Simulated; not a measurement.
# CrRb2F6, PBE +U: a self-consistent calculation at fixed positions

Program: an electronic-structure code (development build), plane waves with its own PAW datasets. The cell matches entry 1541454 of the Crystallography Open Database, at 1.022 times its volume per atom.

## Input

Lengths are in Å, energies in eV and positions fractional. Keys for the starting density, mixing and convergence are left out.

```yaml
crystal:
  lattice:
    - [0.0, 4.29251392, 4.29251392]
    - [4.29251392, 0.0, 4.29251392]
    - [4.29251392, 4.29251392, 0.0]
  symmetry: { detect: false, time_reversal: true }
  atoms:
    - { symbol: Cr, position: [0.0, 0.0, 0.0], spin: 3.0 }
    - { symbol: Rb, position: [0.25, 0.25, 0.25] }
    - { symbol: Rb, position: [0.75, 0.75, 0.75] }
    - { symbol: F, position: [0.798, 0.202, 0.202] }
    - { symbol: F, position: [0.202, 0.798, 0.202] }
    - { symbol: F, position: [0.202, 0.798, 0.798] }
    - { symbol: F, position: [0.798, 0.202, 0.798] }
    - { symbol: F, position: [0.202, 0.202, 0.798] }
    - { symbol: F, position: [0.798, 0.798, 0.202] }
kpoints:
  mp_grid: { grid: [4, 4, 4], shift: [0.0, 0.0, 0.0] }
magnetization:
  spin_polarized: true
scf:
  occupations: { method: tetrahedron }
  lower_state_search: "off"
hamiltonian:
  pseudopotentials: { kind: paw }
  xc: pbe
  hubbard:
    projectors: all-electron-ortho-atomic
    sites: [{ l: d, u_eff: 4.42, site: 0 }]
basis:
  ecutwfc: 420
```

## Result

- Free energy: -14766.2272 eV per cell, -1640.6919 eV per atom (its zero depends on the PAW datasets)
- Valence electrons: 74
- k-points at the start of the run: 36
- Spin: collinear
- Total spin moment of the cell: about 2.0 μB

Electrons near each atom are the smooth valence density's integral over a sphere (radii in Å: Cr 1.40, Rb 1.40, F 0.96). The spheres may overlap, only waves up to 11 Å⁻¹ are summed, and the values aren't ionic charges. The spin moments are the program's own, from other spheres that don't overlap.

| Atom | Electrons | Spin moment, μB |
|---|---|---|
| Cr 1 | 16.98 | 1.52 |
| Rb 2 | 7.45 | 0.00 |
| Rb 3 | 7.45 | 0.00 |
| F 4 | 6.78 | 0.01 |
| F 5 | 6.78 | 0.01 |
| F 6 | 6.78 | 0.01 |
| F 7 | 6.78 | 0.01 |
| F 8 | 6.78 | 0.01 |
| F 9 | 6.78 | 0.01 |

Eigenvalues of the Hubbard occupation matrices (spin up; spin down):

- Cr 1 3d: 0.26 0.35 0.35 0.97 0.97; 0.16 0.16 0.20 0.30 0.30

Long-wave Fourier components of the smooth valence density, as its integral over the cell times exp(-iG·r), in electrons:

| h k l | d, Å | Re | Im |
|---|---|---|---|
| 0 0 1 | 4.957 | 23.0 | 0.00 |
| 0 1 0 | 4.957 | 23.0 | 0.00 |
| 1 0 0 | 4.957 | 23.0 | 0.00 |
| 1 1 1 | 4.957 | 23.0 | 0.00 |
| 0 1 1 | 4.293 | 13.9 | 0.00 |
| 1 0 1 | 4.293 | 13.9 | 0.00 |
| 1 1 0 | 4.293 | 13.9 | 0.00 |
| 0 1 -1 | 3.035 | 10.5 | 0.00 |
| 1 0 -1 | 3.035 | 10.4 | 0.00 |
| 1 1 2 | 3.035 | 10.5 | 0.00 |
| 1 2 1 | 3.035 | 10.5 | 0.00 |
| 1 -1 0 | 3.035 | 10.5 | 0.00 |
| 2 1 1 | 3.035 | 10.5 | 0.00 |
| 0 1 2 | 2.588 | 6.24 | 0.00 |

This state isn't known to be the ground state.
